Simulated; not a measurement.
# Eu2Sn4, PBE: a self-consistent calculation at fixed positions

Program: an electronic-structure code (development build), plane waves with its own PAW datasets. The cell is a known structure type with other elements put in, then strained and with its atoms displaced. It was generated, and needn't be a real material.

## Input

Lengths are in Å, energies in eV and positions fractional. Keys for the starting density, mixing and convergence are left out.

```yaml
crystal:
  lattice:
    - [4.294409, 0.000945, -0.001226]
    - [0.000945, 4.292579, 0.001864]
    - [-0.002514, 0.003823, 8.81497]
  atoms:
    - { symbol: Eu, position: [0.25893, 0.258201, 0.666288] }
    - { symbol: Eu, position: [0.738756, 0.731589, 0.326028] }
    - { symbol: Sn, position: [0.247105, 0.234098, 0.053497] }
    - { symbol: Sn, position: [0.752597, 0.74343, 0.945817] }
    - { symbol: Sn, position: [0.25419, 0.244973, 0.340628] }
    - { symbol: Sn, position: [0.754631, 0.733266, 0.654557] }
kpoints:
  mp_grid: { grid: [4, 4, 2], shift: [0.0, 0.0, 0.0] }
magnetization:
  spin_polarized: false
scf:
  occupations: { method: fermi_dirac }
  lower_state_search: "off"
hamiltonian:
  pseudopotentials: { kind: paw }
  xc: pbe
basis:
  ecutwfc: 420
```

## Result

- Free energy: -41617.8211 eV per cell, -6936.3035 eV per atom (its zero depends on the PAW datasets)
- Energy extrapolated to zero smearing: -41616.9638 eV per cell
- Valence electrons: 90
- k-points at the start of the run: 20
- Spin: not polarised

Electrons near each atom are the smooth valence density's integral over a sphere (radii in Å: Eu 1.40, Sn 1.40). The spheres may overlap, only waves up to 11 Å⁻¹ are summed, and the values aren't ionic charges.

| Atom | Electrons |
|---|---|
| Eu 1 | 14.84 |
| Eu 2 | 14.84 |
| Sn 3 | 12.30 |
| Sn 4 | 12.28 |
| Sn 5 | 12.61 |
| Sn 6 | 12.59 |

Long-wave Fourier components of the smooth valence density, as its integral over the cell times exp(-iG·r), in electrons:

| h k l | d, Å | Re | Im |
|---|---|---|---|
| 0 0 1 | 8.815 | -5.00 | -0.53 |
| 0 0 2 | 4.407 | -5.24 | -0.83 |
| 1 0 0 | 4.294 | -1.19 | -0.01 |
| 0 1 0 | 4.293 | -2.25 | -0.08 |
| 1 0 -1 | 3.861 | 3.64 | -0.39 |
| 0 1 1 | 3.861 | -0.72 | -0.58 |
| 1 0 1 | 3.860 | -1.62 | 0.86 |
| 0 1 -1 | 3.858 | 4.49 | 1.23 |
| 1 0 -2 | 3.077 | 12.4 | 0.15 |
| 0 1 2 | 3.076 | -9.99 | -0.46 |
| 1 0 2 | 3.075 | -10.6 | -0.91 |
| 0 1 -2 | 3.074 | 13.0 | -0.16 |
| 1 1 0 | 3.037 | -52.0 | -2.60 |
| 1 -1 0 | 3.035 | 52.2 | -3.21 |

This state isn't known to be the ground state.
